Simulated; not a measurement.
# Fe2Yb4S7, a composed functional: a self-consistent calculation at fixed positions

Program: an electronic-structure code (development build), plane waves with its own PAW datasets. The cell is a crystal's, with a point defect. It was generated, and needn't be a real material.

## Input

Lengths are in Å, energies in eV and positions fractional. Keys for the starting density, mixing and convergence are left out.

```yaml
crystal:
  lattice:
    - [-0.052732, 5.531975, 5.533081]
    - [5.324828, 0.130752, 5.349596]
    - [5.44166, 5.465322, 0.01392]
  atoms:
    - { symbol: Fe, position: [0.033372, 0.945404, 0.023019] }
    - { symbol: Fe, position: [0.262939, 0.233252, 0.224357] }
    - { symbol: Yb, position: [0.619186, 0.598149, 0.672094] }
    - { symbol: Yb, position: [0.082419, 0.633254, 0.649482] }
    - { symbol: Yb, position: [0.651865, 0.587041, 0.126402] }
    - { symbol: Yb, position: [0.646252, 0.078838, 0.644327] }
    - { symbol: S, position: [0.416965, 0.862932, 0.895498] }
    - { symbol: S, position: [0.380452, 0.344495, 0.873357] }
    - { symbol: S, position: [0.877304, 0.336261, 0.883288] }
    - { symbol: S, position: [0.898592, 0.381741, 0.337488] }
    - { symbol: S, position: [0.871996, 0.852021, 0.856213] }
    - { symbol: S, position: [0.379297, 0.871381, 0.385582] }
    - { symbol: S, position: [0.857507, 0.872274, 0.410766] }
kpoints:
  mp_grid: { grid: [3, 3, 3], shift: [0.5, 0.0, 0.5] }
magnetization:
  spin_polarized: false
scf:
  occupations: { method: fermi_dirac }
  lower_state_search: standard
hamiltonian:
  pseudopotentials: { kind: paw }
  xc: { exchange: r2scan, correlation: pbe }
basis:
  ecutwfc: 500
```

## Result

- Free energy: -70539.0873 eV per cell, -5426.0836 eV per atom (its zero depends on the PAW datasets)
- Energy extrapolated to zero smearing: -70538.7535 eV per cell
- Valence electrons: 170
- k-points at the start of the run: 14
- Spin: not polarised

Electrons near each atom are the smooth valence density's integral over a sphere (radii in Å: Fe 1.40, Yb 1.40, S 1.32). The spheres may overlap, only waves up to 11 Å⁻¹ are summed, and the values aren't ionic charges.

| Atom | Electrons |
|---|---|
| Fe 1 | 15.04 |
| Fe 2 | 15.47 |
| Yb 3 | 22.03 |
| Yb 4 | 22.23 |
| Yb 5 | 22.14 |
| Yb 6 | 22.37 |
| S 7 | 5.58 |
| S 8 | 5.50 |
| S 9 | 5.49 |
| S 10 | 5.41 |
| S 11 | 5.69 |
| S 12 | 5.39 |
| S 13 | 5.58 |

Long-wave Fourier components of the smooth valence density, as its integral over the cell times exp(-iG·r), in electrons:

| h k l | d, Å | Re | Im |
|---|---|---|---|
| 1 0 0 | 6.380 | -6.67 | 26.0 |
| 1 1 1 | 6.298 | -20.9 | -18.6 |
| 0 0 1 | 6.278 | -0.38 | 25.3 |
| 0 1 0 | 6.099 | -11.6 | 22.9 |
| 1 0 1 | 5.430 | -12.2 | -9.72 |
| 1 1 0 | 5.430 | -5.18 | -3.61 |
| 0 1 1 | 5.407 | -16.3 | -6.19 |
| 2 1 1 | 3.912 | 30.5 | -8.31 |
| 1 0 -1 | 3.893 | 22.5 | -1.87 |
| 1 1 2 | 3.856 | 29.5 | 3.39 |
| 1 -1 0 | 3.808 | 20.5 | -15.1 |
| 1 2 1 | 3.772 | 28.3 | 3.08 |
| 0 1 -1 | 3.771 | 20.0 | 0.28 |
| 2 1 0 | 3.332 | 26.2 | 43.2 |

This state isn't known to be the ground state.
